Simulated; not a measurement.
# BaTiO3, HSE06: a self-consistent calculation at fixed positions

Program: an electronic-structure code (development build), plane waves with its own PAW datasets. The cell matches entry 2100860 of the Crystallography Open Database, at 0.988 times its volume per atom.

## Input

Lengths are in Å, energies in eV and positions fractional. Keys for the starting density, mixing and convergence are left out.

```yaml
crystal:
  lattice:
    - [3.98423881, 0.0, 0.0]
    - [0.0, 3.98423881, 0.0]
    - [0.0, 0.0, 4.002368]
  atoms:
    - { symbol: Ba, position: [0.0, 0.0, 0.0] }
    - { symbol: Ti, position: [0.5, 0.5, 0.5] }
    - { symbol: O, position: [0.5, 0.5, 0.0] }
    - { symbol: O, position: [0.5, 0.0, 0.5] }
    - { symbol: O, position: [0.0, 0.5, 0.5] }
kpoints:
  mp_grid: { grid: [2, 2, 2], shift: [0, 0, 0] }
magnetization:
  spin_polarized: false
scf:
  occupations: { method: fermi_dirac, width: 0.0618 }
hamiltonian:
  pseudopotentials: { kind: paw }
  xc: hse06
basis:
  ecutwfc: 420
```

## Result

The hybrid ran on the mesh above. Its free energy and density were then corrected to a 5×5×5 mesh, by adding the change that a PBE run showed between the two meshes.

- Free energy: -10163.5149 eV per cell, -2032.7030 eV per atom (its zero depends on the PAW datasets)
- Valence electrons: 40
- k-points at the start of the run: 6
- Spin: not polarised

Electrons near each atom are the smooth valence density's integral over a sphere (radii in Å: Ba 1.40, Ti 1.40, O 0.95). The spheres may overlap, only waves up to 11 Å⁻¹ are summed, and the values aren't ionic charges.

| Atom | Electrons |
|---|---|
| Ba 1 | 7.44 |
| Ti 2 | 11.63 |
| O 3 | 5.75 |
| O 4 | 5.75 |
| O 5 | 5.75 |

Long-wave Fourier components of the smooth valence density, as its integral over the cell times exp(-iG·r), in electrons:

| h k l | d, Å | Re | Im |
|---|---|---|---|
| 0 0 1 | 4.002 | -8.47 | 0.00 |
| 0 1 0 | 3.984 | -8.47 | 0.00 |
| 1 0 0 | 3.984 | -8.47 | 0.00 |
| 0 1 1 | 2.824 | 5.41 | 0.00 |
| 0 1 -1 | 2.824 | 5.41 | 0.00 |
| 1 0 1 | 2.824 | 5.41 | 0.00 |
| 1 0 -1 | 2.824 | 5.41 | 0.00 |
| 1 1 0 | 2.817 | 5.39 | 0.00 |
| 1 -1 0 | 2.817 | 5.39 | 0.00 |
| 1 1 1 | 2.304 | 7.13 | 0.00 |
| 1 1 -1 | 2.304 | 7.13 | 0.00 |
| 1 -1 1 | 2.304 | 7.13 | 0.00 |
| 1 -1 -1 | 2.304 | 7.13 | 0.00 |
| 0 0 2 | 2.001 | 14.8 | 0.00 |

This state isn't known to be the ground state.
